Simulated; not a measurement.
# Ni2Si2Nb2, r2SCAN: a self-consistent calculation at fixed positions

Program: an electronic-structure code (development build), plane waves with its own PAW datasets. The cell is a known structure type with other elements put in, at an estimated volume. It was generated, and needn't be a real material.

## Input

Lengths are in Å, energies in eV and positions fractional. Keys for the starting density, mixing and convergence are left out.

```yaml
crystal:
  lattice:
    - [3.566341, 0.0, 0.0]
    - [1.783171, -7.338937, 0.0]
    - [0.0, 0.0, -3.399374]
  atoms:
    - { symbol: Ni, position: [0.293, 0.414, 0.75] }
    - { symbol: Ni, position: [0.707, 0.586, 0.25] }
    - { symbol: Si, position: [0.46, 0.08, 0.75] }
    - { symbol: Si, position: [0.54, 0.92, 0.25] }
    - { symbol: Nb, position: [0.099, 0.802, 0.75] }
    - { symbol: Nb, position: [0.901, 0.198, 0.25] }
kpoints:
  mp_grid: { grid: [5, 3, 5], shift: [0.5, 0.5, 0.5] }
magnetization:
  spin_polarized: false
scf:
  occupations: { method: cold, width: 0.0133 }
  lower_state_search: "off"
hamiltonian:
  pseudopotentials: { kind: paw }
  xc: r2scan
basis:
  ecutwfc: 500
```

## Result

- Free energy: -22095.8387 eV per cell, -3682.6398 eV per atom (its zero depends on the PAW datasets)
- Energy extrapolated to zero smearing: -22095.8385 eV per cell
- Valence electrons: 70
- k-points at the start of the run: 24
- Spin: not polarised

Electrons near each atom are the smooth valence density's integral over a sphere (radii in Å: Ni 1.38, Si 1.40, Nb 1.40). The spheres may overlap, only waves up to 11 Å⁻¹ are summed, and the values aren't ionic charges.

| Atom | Electrons |
|---|---|
| Ni 1 | 17.42 |
| Ni 2 | 17.42 |
| Si 3 | 4.50 |
| Si 4 | 4.50 |
| Nb 5 | 11.34 |
| Nb 6 | 11.34 |

Long-wave Fourier components of the smooth valence density, as the integral over the cell of the density times exp(-iG·r), in electrons:

| h k l | d, Å | Re | Im |
|---|---|---|---|
| 0 1 0 | 7.339 | -16.3 | 0.00 |
| 0 2 0 | 3.670 | 2.87 | 0.00 |
| 1 0 0 | 3.466 | 1.93 | 0.00 |
| 1 1 0 | 3.466 | 1.93 | 0.00 |
| 0 1 1 | 3.084 | 2.24 | 0.00 |
| 0 1 -1 | 3.084 | -2.24 | 0.00 |
| 1 2 0 | 2.882 | 14.2 | 0.00 |
| 1 -1 0 | 2.882 | 14.2 | 0.00 |
| 0 2 1 | 2.494 | -27.4 | 0.00 |
| 0 2 -1 | 2.494 | 27.4 | 0.00 |
| 0 3 0 | 2.446 | -7.24 | 0.00 |
| 1 0 1 | 2.427 | 29.3 | 0.00 |
| 1 0 -1 | 2.427 | -29.3 | 0.00 |
| 1 1 1 | 2.427 | -29.3 | 0.00 |

This state isn't known to be the ground state. Spin polarisation was switched off, and a magnetic state may lie much lower.
